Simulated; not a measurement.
# Pt2O4H4, LDA with spin-orbit coupling: a self-consistent calculation at fixed positions

Program: an electronic-structure code (development build), plane waves with its own PAW datasets. The cell is a known structure type with other elements put in, at an estimated volume. It was generated, and needn't be a real material.

## Input

Lengths are in Å, energies in eV and positions fractional. Keys for the starting density, mixing and convergence are left out.

```yaml
crystal:
  lattice:
    - [2.994121, 0.0, 0.0]
    - [1.497061, -5.381007, 0.0]
    - [0.0, 0.0, -5.340267]
  atoms:
    - { symbol: Pt, position: [0.182, 0.636, 0.75] }
    - { symbol: Pt, position: [0.818, 0.364, 0.25] }
    - { symbol: O, position: [0.5583, 0.8834, 0.7466] }
    - { symbol: O, position: [0.4417, 0.1166, 0.2466] }
    - { symbol: O, position: [0.7994, 0.4012, 0.8033] }
    - { symbol: O, position: [0.2006, 0.5988, 0.3033] }
    - { symbol: H, position: [0.5058, 0.9884, 0.5882] }
    - { symbol: H, position: [0.4942, 0.0116, 0.0882] }
    - { symbol: H, position: [0.9001, 0.1998, 0.8086] }
    - { symbol: H, position: [0.0999, 0.8002, 0.3086] }
kpoints:
  mp_grid: { grid: [6, 4, 4], shift: [0.5, 0.5, 0.0] }
magnetization:
  noncollinear: true
  spin_orbit: true
scf:
  occupations: { method: fermi_dirac }
hamiltonian:
  pseudopotentials: { kind: paw_fr }
  xc: lda
basis:
  ecutwfc: 420
```

## Result

- Free energy: -26833.6221 eV per cell, -2683.3622 eV per atom (its zero depends on the PAW datasets)
- Energy extrapolated to zero smearing: -26833.6069 eV per cell
- Valence electrons: 64
- k-points at the start of the run: 36
- Spin: spinor wavefunctions, with every site's spin moment under 0.01 μB

Electrons near each atom are the smooth valence density's integral over a sphere (radii in Å: Pt 1.40, O 0.95, H 0.66). The spheres may overlap, only waves up to 11 Å⁻¹ are summed, and the values aren't ionic charges.

| Atom | Electrons |
|---|---|
| Pt 1 | 17.44 |
| Pt 2 | 17.44 |
| O 3 | 5.84 |
| O 4 | 5.84 |
| O 5 | 5.82 |
| O 6 | 5.82 |
| H 7 | 0.92 |
| H 8 | 0.92 |
| H 9 | 0.77 |
| H 10 | 0.77 |

Long-wave Fourier components of the smooth valence density, as its integral over the cell times exp(-iG·r), in electrons:

| h k l | d, Å | Re | Im |
|---|---|---|---|
| 0 1 0 | 5.381 | -18.7 | 0.00 |
| 0 1 1 | 3.791 | -19.5 | -2.46 |
| 0 1 -1 | 3.791 | 19.5 | -2.46 |
| 1 0 0 | 2.885 | 3.15 | 0.00 |
| 1 1 0 | 2.885 | 3.15 | 0.00 |
| 0 2 0 | 2.691 | 0.90 | 0.00 |
| 0 0 2 | 2.670 | -33.3 | 4.41 |
| 1 0 1 | 2.538 | 6.41 | 2.47 |
| 1 0 -1 | 2.538 | -6.41 | 2.47 |
| 1 1 1 | 2.538 | -6.41 | -2.47 |
| 1 1 -1 | 2.538 | 6.41 | -2.47 |
| 0 2 1 | 2.403 | 3.16 | 1.86 |
| 0 2 -1 | 2.403 | -3.16 | 1.86 |
| 0 1 2 | 2.392 | 10.1 | -4.38 |

This state isn't known to be the ground state.
